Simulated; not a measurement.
# N2Ti2Cr2, r2SCAN: a self-consistent calculation at fixed positions

Program: an electronic-structure code (development build), plane waves with its own PAW datasets. The cell is a known structure type with other elements put in, then strained and with its atoms displaced. It was generated, and needn't be a real material.

## Input

Lengths are in Å, energies in eV and positions fractional. Keys for the starting density, mixing and convergence are left out.

```yaml
crystal:
  lattice:
    - [2.927573, -0.011044, 0.077775]
    - [-0.011044, 3.085051, -0.130899]
    - [0.189276, -0.318562, 7.372574]
  atoms:
    - { symbol: "N", position: [0.008167, 0.504715, 0.339625] }
    - { symbol: "N", position: [0.50529, 0.962807, 0.614416] }
    - { symbol: Ti, position: [0.025374, 0.511005, 0.683732] }
    - { symbol: Ti, position: [0.497414, 0.998948, 0.314645] }
    - { symbol: Cr, position: [0.979812, 0.476519, 0.119572] }
    - { symbol: Cr, position: [0.490045, 0.945693, 0.907717] }
kpoints:
  mp_grid: { grid: [6, 6, 3], shift: [0.0, 0.0, 0.0] }
magnetization:
  spin_polarized: false
scf:
  occupations: { method: gaussian, width: 0.264 }
  lower_state_search: "off"
hamiltonian:
  pseudopotentials: { kind: paw }
  xc: r2scan
basis:
  ecutwfc: 500
```

## Result

- Free energy: -12547.7713 eV per cell, -2091.2952 eV per atom (its zero depends on the PAW datasets)
- Energy extrapolated to zero smearing: -12547.6981 eV per cell
- Valence electrons: 62
- k-points at the start of the run: 56
- Spin: not polarised

Electrons near each atom are the smooth valence density's integral over a sphere (radii in Å: N 1.02, Ti 1.40, Cr 1.40). The spheres may overlap, only waves up to 11 Å⁻¹ are summed, and the values aren't ionic charges.

| Atom | Electrons |
|---|---|
| N 1 | 5.32 |
| N 2 | 4.94 |
| Ti 3 | 11.26 |
| Ti 4 | 11.53 |
| Cr 5 | 14.66 |
| Cr 6 | 13.60 |

Long-wave Fourier components of the smooth valence density, as its integral over the cell times exp(-iG·r), in electrons:

| h k l | d, Å | Re | Im |
|---|---|---|---|
| 0 0 1 | 7.345 | 5.68 | -2.65 |
| 0 0 2 | 3.672 | -7.59 | -1.36 |
| 0 1 0 | 3.076 | -0.49 | 3.33 |
| 0 1 -1 | 2.928 | 3.44 | -2.13 |
| 1 0 0 | 2.925 | -0.17 | -0.72 |
| 1 0 1 | 2.767 | 1.51 | -2.33 |
| 0 1 1 | 2.755 | -3.35 | 3.46 |
| 1 0 -1 | 2.670 | -1.98 | 3.93 |
| 0 1 -2 | 2.464 | 6.81 | -17.7 |
| 0 0 3 | 2.448 | 9.14 | 3.91 |
| 1 0 2 | 2.348 | -2.93 | -17.4 |
| 0 1 2 | 2.265 | 1.08 | 17.7 |
| 1 0 -2 | 2.232 | -4.72 | 17.7 |
| 1 -1 0 | 2.124 | -28.6 | 3.13 |

This state isn't known to be the ground state.
